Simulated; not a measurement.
# SbNi2Li3O6, a composed functional: a self-consistent calculation at fixed positions

Program: an electronic-structure code (development build), plane waves with its own PAW datasets. The cell matches entry 7017668 of the Crystallography Open Database, at 0.971 times its volume per atom.

## Input

Lengths are in Å, energies in eV and positions fractional. Keys for the starting density, mixing and convergence are left out.

```yaml
crystal:
  lattice:
    - [2.56599, 4.439933, 0.0]
    - [2.56599, -4.439933, 0.0]
    - [1.721205, 0.0, -4.808453]
  atoms:
    - { symbol: Sb, position: [0.0, 0.0, 0.0] }
    - { symbol: Ni, position: [0.3337, 0.6663, 0.0] }
    - { symbol: Ni, position: [0.6663, 0.3337, 0.0] }
    - { symbol: Li, position: [0.164, 0.836, 0.5] }
    - { symbol: Li, position: [0.836, 0.164, 0.5] }
    - { symbol: Li, position: [0.5, 0.5, 0.5] }
    - { symbol: O, position: [0.7632, 0.7632, 0.771] }
    - { symbol: O, position: [0.2368, 0.2368, 0.229] }
    - { symbol: O, position: [0.4083, 0.0873, 0.7717] }
    - { symbol: O, position: [0.9127, 0.5917, 0.2283] }
    - { symbol: O, position: [0.5917, 0.9127, 0.2283] }
    - { symbol: O, position: [0.0873, 0.4083, 0.7717] }
kpoints:
  mp_grid: { grid: [4, 4, 4], shift: [0.5, 0.5, 0.5] }
magnetization:
  spin_polarized: false
scf:
  occupations: { method: fermi_dirac }
  lower_state_search: "off"
hamiltonian:
  pseudopotentials: { kind: paw }
  xc:
    exchange: { pbe: { weight: 1.0, kappa: 1.099, mu: 0.2697 } }
    correlation: pbesol
basis:
  ecutwfc: 420
```

## Result

- Free energy: -22342.5717 eV per cell, -1861.8810 eV per atom (its zero depends on the PAW datasets)
- Energy extrapolated to zero smearing: -22342.3734 eV per cell
- Valence electrons: 96
- k-points at the start of the run: 20
- Spin: not polarised

Electrons near each atom are the smooth valence density's integral over a sphere (radii in Å: Sb 1.40, Ni 1.38, Li 1.40, O 0.95). The spheres may overlap, only waves up to 11 Å⁻¹ are summed, and the values aren't ionic charges.

| Atom | Electrons |
|---|---|
| Sb 1 | 14.13 |
| Ni 2 | 17.95 |
| Ni 3 | 17.95 |
| Li 4 | 3.20 |
| Li 5 | 3.20 |
| Li 6 | 3.26 |
| O 7 | 5.78 |
| O 8 | 5.78 |
| O 9 | 5.75 |
| O 10 | 5.75 |
| O 11 | 5.75 |
| O 12 | 5.75 |

Long-wave Fourier components of the smooth valence density, as the integral over the cell of the density times exp(-iG·r), in electrons:

| h k l | d, Å | Re | Im |
|---|---|---|---|
| 0 0 1 | 4.809 | 40.6 | 0.00 |
| 1 -1 0 | 4.440 | -2.65 | 0.00 |
| 0 1 0 | 4.244 | -3.42 | 0.00 |
| 1 0 0 | 4.244 | -3.42 | 0.00 |
| 0 1 1 | 3.786 | -3.90 | 0.00 |
| 1 0 1 | 3.786 | -3.90 | 0.00 |
| 1 -1 1 | 3.262 | -4.64 | 0.00 |
| 1 -1 -1 | 3.262 | -4.64 | 0.00 |
| 0 1 -1 | 2.797 | -5.43 | 0.00 |
| 1 0 -1 | 2.797 | -5.43 | 0.00 |
| 1 1 1 | 2.527 | 23.2 | 0.00 |
| 1 -2 0 | 2.524 | 27.7 | 0.00 |
| 2 -1 0 | 2.524 | 27.7 | 0.00 |
| 0 1 2 | 2.422 | -5.35 | 0.00 |

This state isn't known to be the ground state. Spin polarisation was switched off, and a magnetic state may lie much lower.
